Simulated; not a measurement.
# Se2Rh, r2SCAN with spin-orbit coupling: a self-consistent calculation at fixed positions

Program: an electronic-structure code (development build), plane waves with its own PAW datasets. The cell is a known structure type with other elements put in, then strained and with its atoms displaced. It was generated, and needn't be a real material.

## Input

Lengths are in Å, energies in eV and positions fractional. Keys for the starting density, mixing and convergence are left out.

```yaml
crystal:
  lattice:
    - [3.743267, -0.082703, 0.059665]
    - [-1.943257, 3.242091, -0.040079]
    - [0.080528, -0.015969, 4.907234]
  atoms:
    - { symbol: Se, position: [0.333504, 0.676695, 0.267697] }
    - { symbol: Se, position: [0.646112, 0.333197, 0.756138] }
    - { symbol: Rh, position: [0.037015, 0.03345, 0.00126] }
kpoints:
  mp_grid: { grid: [6, 6, 4], shift: [0.0, 0.0, 0.0] }
magnetization:
  noncollinear: true
  spin_orbit: true
scf:
  occupations: { method: fermi_dirac }
hamiltonian:
  pseudopotentials: { kind: paw_fr }
  xc: r2scan
basis:
  ecutwfc: 500
```

## Result

- Free energy: -17359.1135 eV per cell, -5786.3712 eV per atom (its zero depends on the PAW datasets)
- Energy extrapolated to zero smearing: -17359.0804 eV per cell
- Valence electrons: 49
- k-points at the start of the run: 76
- Spin: spinor wavefunctions, with every site's spin moment under 0.01 μB

Electrons near each atom are the smooth valence density's integral over a sphere (radii in Å: Se 1.40, Rh 1.40). The spheres may overlap, only waves up to 11 Å⁻¹ are summed, and the values aren't ionic charges.

| Atom | Electrons |
|---|---|
| Se 1 | 15.05 |
| Se 2 | 15.18 |
| Rh 3 | 16.53 |

Long-wave Fourier components of the smooth valence density, as its integral over the cell times exp(-iG·r), in electrons:

| h k l | d, Å | Re | Im |
|---|---|---|---|
| 0 0 1 | 4.905 | 13.1 | -0.05 |
| 1 -1 0 | 3.292 | 0.75 | -1.28 |
| 0 1 0 | 3.198 | 0.37 | -2.02 |
| 1 0 0 | 3.167 | -1.54 | -3.39 |
| 1 -1 1 | 2.774 | 28.4 | 0.06 |
| 1 -1 -1 | 2.695 | -7.47 | -3.11 |
| 1 0 1 | 2.691 | -6.94 | -2.16 |
| 0 1 -1 | 2.686 | -7.89 | -2.73 |
| 0 1 1 | 2.673 | 27.2 | -4.00 |
| 1 0 -1 | 2.632 | 25.8 | 0.18 |
| 0 0 2 | 2.453 | -9.69 | 2.66 |
| 1 -1 2 | 1.997 | 12.9 | -0.59 |
| 1 0 2 | 1.963 | 15.6 | -2.42 |
| 0 1 -2 | 1.951 | 14.3 | -0.29 |

This state isn't known to be the ground state.
